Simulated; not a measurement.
# Rh2Si4, r2SCAN +U with spin-orbit coupling: a self-consistent calculation at fixed positions

Program: an electronic-structure code (development build), plane waves with its own PAW datasets. The cell is a known structure type with other elements put in, then strained and with its atoms displaced. It was generated, and needn't be a real material.

## Input

Lengths are in Å, energies in eV and positions fractional. Keys for the starting density, mixing and convergence are left out.

```yaml
crystal:
  lattice:
    - [4.785999, -0.021012, -0.042278]
    - [-0.024274, 5.547556, -0.012509]
    - [-0.024149, -0.006185, 2.801676]
  atoms:
    - { symbol: Rh, position: [0.02787, 0.002421, 0.972971], spin: 1, spin_axis: [-0.00862, -0.00221, 0.99996] }
    - { symbol: Rh, position: [0.516873, 0.500768, 0.524041], spin: 1, spin_axis: [-0.00862, -0.00221, 0.99996] }
    - { symbol: Si, position: [0.145835, 0.380913, 0.019258] }
    - { symbol: Si, position: [0.860523, 0.617047, 0.052645] }
    - { symbol: Si, position: [0.671552, 0.103105, 0.500471] }
    - { symbol: Si, position: [0.327803, 0.878222, 0.494947] }
kpoints:
  mp_grid: { grid: [4, 3, 6], shift: [0.0, 0.5, 0.5] }
magnetization:
  noncollinear: true
  spin_orbit: true
scf:
  occupations: { method: methfessel_paxton, width: 0.0518 }
hamiltonian:
  pseudopotentials: { kind: paw_fr }
  xc: r2scan
  hubbard:
    projectors: all-electron-ortho-atomic
    sites: [{ species: Rh, l: d, u: 3.9, j: 0.52 }]
basis:
  ecutwfc: 500
```

## Result

- Free energy: -15365.0580 eV per cell, -2560.8430 eV per atom (its zero depends on the PAW datasets)
- Energy extrapolated to zero smearing: -15365.0581 eV per cell
- Valence electrons: 50
- k-points at the start of the run: 72
- Spin: spinor wavefunctions, with every site's spin moment under 0.01 μB

Electrons near each atom are the smooth valence density's integral over a sphere (radii in Å: Rh 1.40, Si 1.40). The spheres may overlap, only waves up to 11 Å⁻¹ are summed, and the values aren't ionic charges.

| Atom | Electrons |
|---|---|
| Rh 1 | 17.61 |
| Rh 2 | 17.23 |
| Si 3 | 4.44 |
| Si 4 | 4.51 |
| Si 5 | 4.20 |
| Si 6 | 4.74 |

Eigenvalues of the Hubbard occupation matrices (spin and orbital together):

- Rh 1 4d: 0.80 0.80 0.83 0.83 0.84 0.84 0.92 0.92 0.93 0.93
- Rh 2 4d: 0.78 0.79 0.82 0.82 0.83 0.84 0.93 0.93 0.94 0.94

Long-wave Fourier components of the smooth valence density, as its integral over the cell times exp(-iG·r), in electrons:

| h k l | d, Å | Re | Im |
|---|---|---|---|
| 0 1 0 | 5.547 | 0.09 | 0.07 |
| 1 0 0 | 4.785 | 0.57 | -1.04 |
| 1 -1 0 | 3.639 | 21.5 | -3.08 |
| 1 1 0 | 3.608 | 21.6 | -3.66 |
| 0 0 1 | 2.801 | -0.02 | 2.83 |
| 0 2 0 | 2.774 | 20.8 | -0.35 |
| 0 1 -1 | 2.505 | 16.0 | -0.66 |
| 0 1 1 | 2.496 | 16.2 | 0.11 |
| 1 0 -1 | 2.436 | 18.3 | -2.48 |
| 1 -2 0 | 2.409 | -1.40 | -0.31 |
| 1 0 1 | 2.399 | 18.2 | -2.39 |
| 2 0 0 | 2.393 | 16.0 | -4.78 |
| 1 2 0 | 2.391 | 1.26 | -0.69 |
| 1 -1 -1 | 2.231 | 0.07 | -2.98 |

This state isn't known to be the ground state.
